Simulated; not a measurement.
# Au4Ga2P4, PBE: a self-consistent calculation at fixed positions

Program: an electronic-structure code (development build), plane waves with its own PAW datasets. The cell is a known structure type with other elements put in, at an estimated volume. It was generated, and needn't be a real material.

## Input

Lengths are in Å, energies in eV and positions fractional. Keys for the starting density, mixing and convergence are left out.

```yaml
crystal:
  lattice:
    - [3.083829, 0.0, 0.0]
    - [1.541914, -5.417711, 0.0]
    - [0.0, 0.0, -10.68954]
  atoms:
    - { symbol: Au, position: [0.22403, 0.55194, 0.75] }
    - { symbol: Au, position: [0.77597, 0.44806, 0.25] }
    - { symbol: Au, position: [0.0, 0.0, 0.0] }
    - { symbol: Au, position: [0.0, 0.0, 0.5] }
    - { symbol: Ga, position: [0.47665, 0.0467, 0.75] }
    - { symbol: Ga, position: [0.52335, 0.9533, 0.25] }
    - { symbol: P, position: [0.20138, 0.59724, 0.95605] }
    - { symbol: P, position: [0.79862, 0.40276, 0.45605] }
    - { symbol: P, position: [0.79862, 0.40276, 0.04395] }
    - { symbol: P, position: [0.20138, 0.59724, 0.54395] }
kpoints:
  mp_grid: { grid: [6, 4, 2], shift: [0.0, 0.5, 0.0] }
magnetization:
  spin_polarized: false
scf:
  occupations: { method: fermi_dirac }
  lower_state_search: "off"
hamiltonian:
  pseudopotentials: { kind: paw }
  xc: pbe
basis:
  ecutwfc: 420
```

## Result

- Free energy: -63185.9165 eV per cell, -6318.5916 eV per atom (its zero depends on the PAW datasets)
- Energy extrapolated to zero smearing: -63185.8566 eV per cell
- Valence electrons: 122
- k-points at the start of the run: 24
- Spin: not polarised

Electrons near each atom are the smooth valence density's integral over a sphere (radii in Å: Au 1.40, Ga 1.40, P 1.39). The spheres may overlap, only waves up to 11 Å⁻¹ are summed, and the values aren't ionic charges.

| Atom | Electrons |
|---|---|
| Au 1 | 18.19 |
| Au 2 | 18.19 |
| Au 3 | 18.16 |
| Au 4 | 18.16 |
| Ga 5 | 11.72 |
| Ga 6 | 11.72 |
| P 7 | 5.62 |
| P 8 | 5.62 |
| P 9 | 5.62 |
| P 10 | 5.62 |

Long-wave Fourier components of the smooth valence density, as its integral over the cell times exp(-iG·r), in electrons:

| h k l | d, Å | Re | Im |
|---|---|---|---|
| 0 1 0 | 5.418 | 11.6 | 0.00 |
| 0 0 2 | 5.345 | -10.4 | 0.00 |
| 0 1 1 | 4.832 | -5.63 | 0.00 |
| 0 1 -1 | 4.832 | 5.63 | 0.00 |
| 0 1 2 | 3.805 | 27.5 | 0.00 |
| 0 1 -2 | 3.805 | 27.5 | 0.00 |
| 0 1 3 | 2.977 | -0.60 | 0.00 |
| 0 1 -3 | 2.977 | 0.60 | 0.00 |
| 1 1 0 | 2.966 | 11.2 | 0.00 |
| 1 0 0 | 2.966 | 11.2 | 0.00 |
| 1 1 1 | 2.858 | -26.3 | 0.00 |
| 1 1 -1 | 2.858 | 26.3 | 0.00 |
| 1 0 1 | 2.858 | 26.3 | 0.00 |
| 1 0 -1 | 2.858 | -26.3 | 0.00 |

This state isn't known to be the ground state.
